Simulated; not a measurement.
# N2Ti2I2, a composed functional: a self-consistent calculation at fixed positions

Program: an electronic-structure code (development build), plane waves with its own PAW datasets. The cell matches entry 1537488 of the Crystallography Open Database, at 0.988 times its volume per atom.

## Input

Lengths are in Å, energies in eV and positions fractional. Keys for the starting density, mixing and convergence are left out.

```yaml
crystal:
  lattice:
    - [3.92541732, 0.0, 0.0]
    - [0.0, 3.50110172, 0.0]
    - [0.0, 0.0, 8.919592]
  atoms:
    - { symbol: "N", position: [0.0, 0.0, 0.97] }
    - { symbol: "N", position: [0.5, 0.5, 0.03] }
    - { symbol: Ti, position: [0.0, 0.5, 0.08], spin: 1.0 }
    - { symbol: Ti, position: [0.5, 0.0, 0.92], spin: 1.0 }
    - { symbol: I, position: [0.0, 0.0, 0.315] }
    - { symbol: I, position: [0.5, 0.5, 0.685] }
kpoints:
  mp_grid: { grid: [3, 3, 1], shift: [0, 0, 0] }
magnetization:
  spin_polarized: true
scf:
  occupations: { method: fermi_dirac, width: 0.095 }
hamiltonian:
  pseudopotentials: { kind: paw }
  xc: { exchange: pbesol, correlation: pbesol, exx: { coeff: 0.151 } }
basis:
  ecutwfc: 420
```

## Result

The hybrid ran on the mesh above. Its free energy and density were then corrected to a 5×5×2 mesh, by adding the change that a PBEsol run showed between the two meshes.

- Free energy: -20619.2404 eV per cell, -3436.5401 eV per atom (its zero depends on the PAW datasets)
- Valence electrons: 68
- k-points at the start of the run: 4
- Spin: collinear, with every site's spin moment under 0.01 μB

Electrons near each atom are the smooth valence density's integral over a sphere (radii in Å: N 1.02, Ti 1.40, I 1.40). The spheres may overlap, only waves up to 11 Å⁻¹ are summed, and the values aren't ionic charges.

| Atom | Electrons |
|---|---|
| N 1 | 5.02 |
| N 2 | 5.02 |
| Ti 3 | 11.55 |
| Ti 4 | 11.55 |
| I 5 | 15.18 |
| I 6 | 15.18 |

Long-wave Fourier components of the smooth valence density, as its integral over the cell times exp(-iG·r), in electrons:

| h k l | d, Å | Re | Im |
|---|---|---|---|
| 0 0 1 | 8.920 | 16.3 | 0.00 |
| 0 0 2 | 4.460 | -0.31 | 0.00 |
| 1 0 1 | 3.593 | 0.00 | -27.7 |
| 1 0 -1 | 3.593 | 0.00 | 27.7 |
| 0 1 1 | 3.259 | 0.00 | -11.2 |
| 0 1 -1 | 3.259 | 0.00 | 11.2 |
| 0 0 3 | 2.973 | 25.6 | 0.00 |
| 1 0 2 | 2.947 | 0.00 | 4.98 |
| 1 0 -2 | 2.947 | 0.00 | -4.98 |
| 0 1 2 | 2.754 | 0.00 | 27.3 |
| 0 1 -2 | 2.754 | 0.00 | -27.3 |
| 1 1 0 | 2.613 | 11.2 | 0.00 |
| 1 -1 0 | 2.613 | 11.2 | 0.00 |
| 1 1 1 | 2.507 | -11.7 | 0.00 |

This state isn't known to be the ground state.
